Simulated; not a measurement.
# Cu2Pd2S4, a composed functional: a self-consistent calculation at fixed positions

Program: an electronic-structure code (development build), plane waves with its own PAW datasets. The cell is a known structure type with other elements put in, at an estimated volume. It was generated, and needn't be a real material.

## Input

Lengths are in Å, energies in eV and positions fractional. Keys for the starting density, mixing and convergence are left out.

```yaml
crystal:
  lattice:
    - [0.0, 5.237831, 0.0]
    - [5.237831, 0.0, 0.0]
    - [2.618916, 2.618916, -5.147869]
  atoms:
    - { symbol: Cu, position: [0.0, 0.0, 0.0] }
    - { symbol: Cu, position: [0.75, 0.25, 0.5] }
    - { symbol: Pd, position: [0.5, 0.5, 0.0] }
    - { symbol: Pd, position: [0.25, 0.75, 0.5] }
    - { symbol: S, position: [0.375, 0.395, 0.75] }
    - { symbol: S, position: [0.605, 0.125, 0.25] }
    - { symbol: S, position: [0.875, 0.855, 0.75] }
    - { symbol: S, position: [0.145, 0.625, 0.25] }
kpoints:
  mp_grid: { grid: [2, 2, 2], shift: [0, 0, 0] }
magnetization:
  spin_polarized: false
scf:
  occupations: { method: fermi_dirac }
hamiltonian:
  pseudopotentials: { kind: paw }
  xc:
    exchange: pbe
    correlation: pbe
    exx: { coeff: 0.299, omega: 0.107 }
basis:
  ecutwfc: 420
```

## Result

The hybrid ran on the mesh above. Its free energy and density were then corrected to a 4×4×4 mesh, by adding the change that a PBE run showed between the two meshes.

- Free energy: -30809.6804 eV per cell, -3851.2100 eV per atom (its zero depends on the PAW datasets)
- Valence electrons: 98
- k-points at the start of the run: 4
- Spin: not polarised

Electrons near each atom are the smooth valence density's integral over a sphere (radii in Å: Cu 1.40, Pd 1.40, S 1.32). The spheres may overlap, only waves up to 11 Å⁻¹ are summed, and the values aren't ionic charges.

| Atom | Electrons |
|---|---|
| Cu 1 | 18.70 |
| Cu 2 | 18.70 |
| Pd 3 | 17.93 |
| Pd 4 | 17.93 |
| S 5 | 5.65 |
| S 6 | 5.65 |
| S 7 | 5.65 |
| S 8 | 5.65 |

Long-wave Fourier components of the smooth valence density, as its integral over the cell times exp(-iG·r), in electrons:

| h k l | d, Å | Re | Im |
|---|---|---|---|
| 0 1 1 | 4.668 | 1.31 | 1.31 |
| 1 0 1 | 4.668 | 1.31 | -1.31 |
| 0 1 0 | 4.668 | 1.31 | -1.31 |
| 1 0 0 | 4.668 | 1.31 | 1.31 |
| 1 1 0 | 3.006 | 52.4 | 10.3 |
| 1 1 2 | 3.006 | 52.4 | -10.3 |
| 1 -1 1 | 3.006 | 52.4 | 10.3 |
| 1 -1 -1 | 3.006 | 52.4 | -10.3 |
| 0 1 2 | 2.871 | 3.64 | -3.64 |
| 1 0 2 | 2.871 | 3.64 | 3.64 |
| 0 1 -1 | 2.871 | 3.64 | 3.64 |
| 1 0 -1 | 2.871 | 3.64 | -3.64 |
| 0 2 1 | 2.619 | 40.1 | 0.00 |
| 2 0 1 | 2.619 | 40.1 | 0.00 |

This state isn't known to be the ground state.
